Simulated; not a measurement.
# Li2B2C8N8, r2SCAN: a self-consistent calculation at fixed positions

Program: an electronic-structure code (development build), plane waves with its own PAW datasets. The cell is a crystal's, with a point defect. It was generated, and needn't be a real material.

## Input

Lengths are in Å, energies in eV and positions fractional. Keys for the starting density, mixing and convergence are left out.

```yaml
crystal:
  lattice:
    - [5.566289, -0.009807, -5.577655]
    - [0.024843, 5.615813, 0.03465]
    - [5.449093, 0.059493, 5.460458]
  atoms:
    - { symbol: Li, position: [0.989803, 0.502416, 0.495992] }
    - { symbol: Li, position: [0.499769, 0.489469, 0.001948] }
    - { symbol: B, position: [0.998559, 0.002037, 0.998103] }
    - { symbol: B, position: [0.505184, 0.001648, 0.503199] }
    - { symbol: C, position: [0.33138, 0.161717, 0.502755] }
    - { symbol: C, position: [0.835441, 0.159195, 0.000801] }
    - { symbol: C, position: [0.167719, 0.168917, 0.998447] }
    - { symbol: C, position: [0.670126, 0.161899, 0.502196] }
    - { symbol: C, position: [0.001776, 0.837272, 0.163067] }
    - { symbol: C, position: [0.49549, 0.824765, 0.663702] }
    - { symbol: C, position: [0.995291, 0.840657, 0.826125] }
    - { symbol: C, position: [0.50557, 0.837207, 0.326259] }
    - { symbol: "N", position: [0.210852, 0.281542, 0.501611] }
    - { symbol: "N", position: [0.71259, 0.281581, 0.002863] }
    - { symbol: "N", position: [0.280948, 0.284846, 0.99738] }
    - { symbol: "N", position: [0.787381, 0.289483, 0.499726] }
    - { symbol: "N", position: [0.00669, 0.714962, 0.2847] }
    - { symbol: "N", position: [0.494539, 0.709621, 0.783075] }
    - { symbol: "N", position: [0.007795, 0.712404, 0.710481] }
    - { symbol: "N", position: [0.498853, 0.706072, 0.216972] }
kpoints:
  mp_grid: { grid: [3, 3, 3], shift: [0.5, 0.0, 0.5] }
magnetization:
  spin_polarized: false
scf:
  occupations: { method: fermi_dirac }
  lower_state_search: "off"
hamiltonian:
  pseudopotentials: { kind: paw }
  xc: r2scan
basis:
  ecutwfc: 500
```

## Result

- Free energy: -5815.1909 eV per cell, -290.7595 eV per atom (its zero depends on the PAW datasets)
- Energy extrapolated to zero smearing: -5815.1909 eV per cell
- Valence electrons: 84
- k-points at the start of the run: 14
- Spin: not polarised

Electrons near each atom are the smooth valence density's integral over a sphere (radii in Å: Li 1.40, B 1.15, C 1.06, N 1.02). The spheres may overlap, only waves up to 11 Å⁻¹ are summed, and the values aren't ionic charges.

| Atom | Electrons |
|---|---|
| Li 1 | 3.23 |
| Li 2 | 3.13 |
| B 3 | 3.91 |
| B 4 | 3.77 |
| C 5 | 4.68 |
| C 6 | 4.65 |
| C 7 | 4.94 |
| C 8 | 4.71 |
| C 9 | 4.78 |
| C 10 | 4.93 |
| C 11 | 4.71 |
| C 12 | 4.81 |
| N 13 | 5.26 |
| N 14 | 5.21 |
| N 15 | 5.44 |
| N 16 | 5.27 |
| N 17 | 5.30 |
| N 18 | 5.40 |
| N 19 | 5.29 |
| N 20 | 5.37 |

Long-wave Fourier components of the smooth valence density, as its integral over the cell times exp(-iG·r), in electrons:

| h k l | d, Å | Re | Im |
|---|---|---|---|
| 1 0 0 | 7.880 | 0.35 | -0.36 |
| 0 0 1 | 7.713 | -0.22 | 0.12 |
| 0 1 0 | 5.615 | 4.99 | -0.20 |
| 1 0 -1 | 5.518 | 4.12 | -0.34 |
| 1 0 1 | 5.507 | 5.06 | -0.12 |
| 1 -1 0 | 4.578 | 0.21 | 0.39 |
| 0 1 1 | 4.573 | 0.24 | -0.46 |
| 1 1 0 | 4.568 | 0.85 | -0.10 |
| 0 1 -1 | 4.507 | 0.10 | -0.66 |
| 1 -1 -1 | 3.961 | 15.5 | 0.10 |
| 1 1 1 | 3.950 | 15.0 | 0.78 |
| 2 0 0 | 3.940 | 15.0 | -0.44 |
| 1 -1 1 | 3.914 | 15.2 | 0.47 |
| 1 1 -1 | 3.911 | 14.9 | 0.56 |

This state isn't known to be the ground state.
